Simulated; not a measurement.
# Ho2Si2Ti2, a composed functional: a self-consistent calculation at fixed positions

Program: an electronic-structure code (development build), plane waves with its own PAW datasets. The cell is a known structure type with other elements put in, at an estimated volume. It was generated, and needn't be a real material.

## Input

Lengths are in Å, energies in eV and positions fractional. Keys for the starting density, mixing and convergence are left out.

```yaml
crystal:
  lattice:
    - [4.01269103, 0.0, 0.0]
    - [0.0, 4.01269103, 0.0]
    - [0.0, 0.0, 7.56288415]
  atoms:
    - { symbol: Ho, position: [0.25, 0.25, 0.6553], spin: 4.0 }
    - { symbol: Ho, position: [0.75, 0.75, 0.3447], spin: 4.0 }
    - { symbol: Si, position: [0.25, 0.25, 0.2493] }
    - { symbol: Si, position: [0.75, 0.75, 0.7507] }
    - { symbol: Ti, position: [0.75, 0.25, 0.0], spin: 1.0 }
    - { symbol: Ti, position: [0.25, 0.75, 0.0], spin: 1.0 }
kpoints:
  mp_grid: { grid: [3, 3, 1], shift: [0, 0, 0] }
magnetization:
  spin_polarized: true
scf:
  occupations: { method: fermi_dirac }
  lower_state_search: full
hamiltonian:
  pseudopotentials: { kind: paw }
  xc:
    exchange: pbe
    correlation: pbe
    exx: { coeff: 0.104, omega: 0.321 }
basis:
  ecutwfc: 420
```

## Result

The hybrid ran on the mesh above. Its free energy and density were then corrected to a 5×5×3 mesh, by adding the change that a PBE run showed between the two meshes.

- Free energy: -28913.4280 eV per cell, -4818.9047 eV per atom (its zero depends on the PAW datasets)
- Valence electrons: 74
- Spin: collinear
- Total spin moment of the cell: about 7.8 μB

Electrons near each atom are the smooth valence density's integral over a sphere (radii in Å: Ho 1.40, Si 1.40, Ti 1.40). The spheres may overlap, only waves up to 11 Å⁻¹ are summed, and the values aren't ionic charges. The spin moments are the program's own, from other spheres that don't overlap.

| Atom | Electrons | Spin moment, μB |
|---|---|---|
| Ho 1 | 18.81 | 4.05 |
| Ho 2 | 18.81 | 4.05 |
| Si 3 | 3.47 | -0.03 |
| Si 4 | 3.47 | -0.03 |
| Ti 5 | 10.88 | -0.59 |
| Ti 6 | 10.88 | -0.54 |

Long-wave Fourier components of the smooth valence density, as its integral over the cell times exp(-iG·r), in electrons:

| h k l | d, Å | Re | Im |
|---|---|---|---|
| 0 0 1 | 7.563 | 0.40 | 0.00 |
| 0 0 2 | 3.781 | 1.79 | 0.00 |
| 0 1 1 | 3.545 | 21.3 | -0.01 |
| 0 1 -1 | 3.545 | -21.3 | -0.01 |
| 1 0 1 | 3.545 | 21.3 | 0.01 |
| 1 0 -1 | 3.545 | -21.3 | 0.01 |
| 1 1 0 | 2.837 | -13.9 | 0.00 |
| 1 -1 0 | 2.837 | 13.9 | 0.00 |
| 0 1 2 | 2.752 | -23.2 | 0.00 |
| 0 1 -2 | 2.752 | 23.2 | 0.00 |
| 1 0 2 | 2.752 | -23.2 | 0.00 |
| 1 0 -2 | 2.752 | 23.2 | 0.00 |
| 1 1 1 | 2.657 | 26.7 | 0.00 |
| 1 1 -1 | 2.657 | 26.7 | 0.00 |

This state isn't known to be the ground state. An open f shell has many self-consistent states, and a run often ends in a higher one.
